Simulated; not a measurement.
# YS2Si2, PBE: a self-consistent calculation at fixed positions

Program: an electronic-structure code (development build), plane waves with its own PAW datasets. The cell is a known structure type with other elements put in, then strained and with its atoms displaced. It was generated, and needn't be a real material.

## Input

Lengths are in Å, energies in eV and positions fractional. Keys for the starting density, mixing and convergence are left out.

```yaml
crystal:
  lattice:
    - [-0.034303, 4.197938, 0.049683]
    - [4.412236, -0.034303, -0.125277]
    - [2.338418, 2.022547, -5.236501]
  atoms:
    - { symbol: "Y", position: [0.011731, 0.001313, 0.989215] }
    - { symbol: S, position: [0.734278, 0.256751, 0.523699] }
    - { symbol: S, position: [0.221481, 0.781489, 0.502803] }
    - { symbol: Si, position: [0.404394, 0.386278, 0.215486] }
    - { symbol: Si, position: [0.653628, 0.621217, 0.727226] }
kpoints:
  mp_grid: { grid: [5, 5, 4], shift: [0.5, 0.5, 0.5] }
magnetization:
  spin_polarized: false
scf:
  occupations: { method: gaussian, width: 0.2322 }
  lower_state_search: "off"
hamiltonian:
  pseudopotentials: { kind: paw }
  xc: pbe
basis:
  ecutwfc: 420
```

## Result

- Free energy: -6924.8018 eV per cell, -1384.9604 eV per atom (its zero depends on the PAW datasets)
- Energy extrapolated to zero smearing: -6924.7657 eV per cell
- Valence electrons: 31
- k-points at the start of the run: 50
- Spin: not polarised

Electrons near each atom are the smooth valence density's integral over a sphere (radii in Å: Y 1.40, S 1.32, Si 1.40). The spheres may overlap, only waves up to 11 Å⁻¹ are summed, and the values aren't ionic charges.

| Atom | Electrons |
|---|---|
| Y 1 | 8.70 |
| S 2 | 5.38 |
| S 3 | 5.42 |
| Si 4 | 3.16 |
| Si 5 | 3.43 |

Long-wave Fourier components of the smooth valence density, as its integral over the cell times exp(-iG·r), in electrons:

| h k l | d, Å | Re | Im |
|---|---|---|---|
| 0 0 1 | 5.191 | -0.68 | 1.35 |
| 0 1 1 | 4.142 | 4.07 | 0.05 |
| 0 1 0 | 3.976 | 4.45 | -0.10 |
| 1 0 0 | 3.922 | 4.34 | -0.01 |
| 1 0 1 | 3.861 | 3.12 | -0.05 |
| 1 -1 0 | 3.062 | 2.17 | -2.09 |
| 1 1 1 | 3.017 | 1.96 | 0.20 |
| 0 1 2 | 2.800 | 5.49 | 1.01 |
| 1 -1 -1 | 2.704 | 8.54 | 0.85 |
| 1 0 -1 | 2.700 | 5.47 | -0.92 |
| 0 1 -1 | 2.650 | 4.56 | -0.55 |
| 1 0 2 | 2.641 | 5.91 | 0.43 |
| 1 1 2 | 2.634 | 8.42 | -0.33 |
| 0 0 2 | 2.596 | 7.21 | -0.55 |

This state isn't known to be the ground state.
